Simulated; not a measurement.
# Ge2O8Zn2Li4, PBE: a self-consistent calculation at fixed positions

Program: an electronic-structure code (development build), plane waves with its own PAW datasets. The cell is a known structure type with other elements put in, then strained and with its atoms displaced. It was generated, and needn't be a real material.

## Input

Lengths are in Å, energies in eV and positions fractional. Keys for the starting density, mixing and convergence are left out.

```yaml
crystal:
  lattice:
    - [6.430039, -0.120459, 0.01602]
    - [-0.099234, 5.372347, -0.040637]
    - [0.012377, -0.038111, 5.05059]
  atoms:
    - { symbol: Ge, position: [0.515434, 0.221333, 0.005106] }
    - { symbol: Ge, position: [0.003236, 0.796374, 0.502961] }
    - { symbol: O, position: [0.503819, 0.192686, 0.358362] }
    - { symbol: O, position: [0.009164, 0.813964, 0.871272] }
    - { symbol: O, position: [0.275785, 0.324614, 0.900206] }
    - { symbol: O, position: [0.235178, 0.666618, 0.404965] }
    - { symbol: O, position: [0.704799, 0.331677, 0.897066] }
    - { symbol: O, position: [0.753032, 0.645545, 0.421964] }
    - { symbol: Zn, position: [0.991618, 0.189886, 0.995427] }
    - { symbol: Zn, position: [0.513253, 0.824885, 0.521274] }
    - { symbol: Li, position: [0.260464, 0.318801, 0.494158] }
    - { symbol: Li, position: [0.244282, 0.686979, 0.999282] }
    - { symbol: Li, position: [0.745354, 0.327779, 0.530385] }
    - { symbol: Li, position: [0.766356, 0.659014, 0.013443] }
    - { symbol: O, position: [0.014365, 0.158909, 0.433652] }
    - { symbol: O, position: [0.486069, 0.818604, 0.943566] }
kpoints:
  mp_grid: { grid: [3, 4, 4], shift: [0.0, 0.5, 0.0] }
magnetization:
  spin_polarized: false
scf:
  occupations: { method: fermi_dirac }
  lower_state_search: "off"
hamiltonian:
  pseudopotentials: { kind: paw }
  xc: pbe
basis:
  ecutwfc: 420
```

## Result

- Free energy: -20591.3716 eV per cell, -1286.9607 eV per atom (its zero depends on the PAW datasets)
- Energy extrapolated to zero smearing: -20591.3716 eV per cell
- Valence electrons: 112
- k-points at the start of the run: 24
- Spin: not polarised

Electrons near each atom are the smooth valence density's integral over a sphere (radii in Å: Ge 1.40, O 0.95, Zn 1.40, Li 1.40). The spheres may overlap, only waves up to 11 Å⁻¹ are summed, and the values aren't ionic charges.

| Atom | Electrons |
|---|---|
| Ge 1 | 15.77 |
| Ge 2 | 14.20 |
| O 3 | 5.74 |
| O 4 | 5.72 |
| O 5 | 5.77 |
| O 6 | 5.76 |
| O 7 | 6.15 |
| O 8 | 5.74 |
| Zn 9 | 11.27 |
| Zn 10 | 11.50 |
| Li 11 | 4.18 |
| Li 12 | 4.48 |
| Li 13 | 4.23 |
| Li 14 | 3.78 |
| O 15 | 5.62 |
| O 16 | 5.61 |

Long-wave Fourier components of the smooth valence density, as the integral over the cell of the density times exp(-iG·r), in electrons:

| h k l | d, Å | Re | Im |
|---|---|---|---|
| 1 0 0 | 6.427 | -1.81 | 0.95 |
| 0 1 0 | 5.369 | 7.84 | -1.00 |
| 0 0 1 | 5.050 | 0.03 | 1.93 |
| 1 -1 0 | 4.198 | 0.28 | -8.38 |
| 1 1 0 | 4.047 | 3.62 | 6.24 |
| 1 0 1 | 3.980 | -7.87 | 1.95 |
| 1 0 -1 | 3.962 | -6.75 | -1.57 |
| 0 1 -1 | 3.706 | 0.56 | -29.7 |
| 0 1 1 | 3.651 | -3.02 | -29.0 |
| 1 -1 1 | 3.252 | -1.65 | 0.77 |
| 2 0 0 | 3.213 | 29.5 | -4.98 |
| 1 -1 -1 | 3.205 | -0.59 | -1.60 |
| 1 1 -1 | 3.171 | 3.02 | -0.53 |
| 1 1 1 | 3.145 | 4.95 | 2.67 |

This state isn't known to be the ground state.
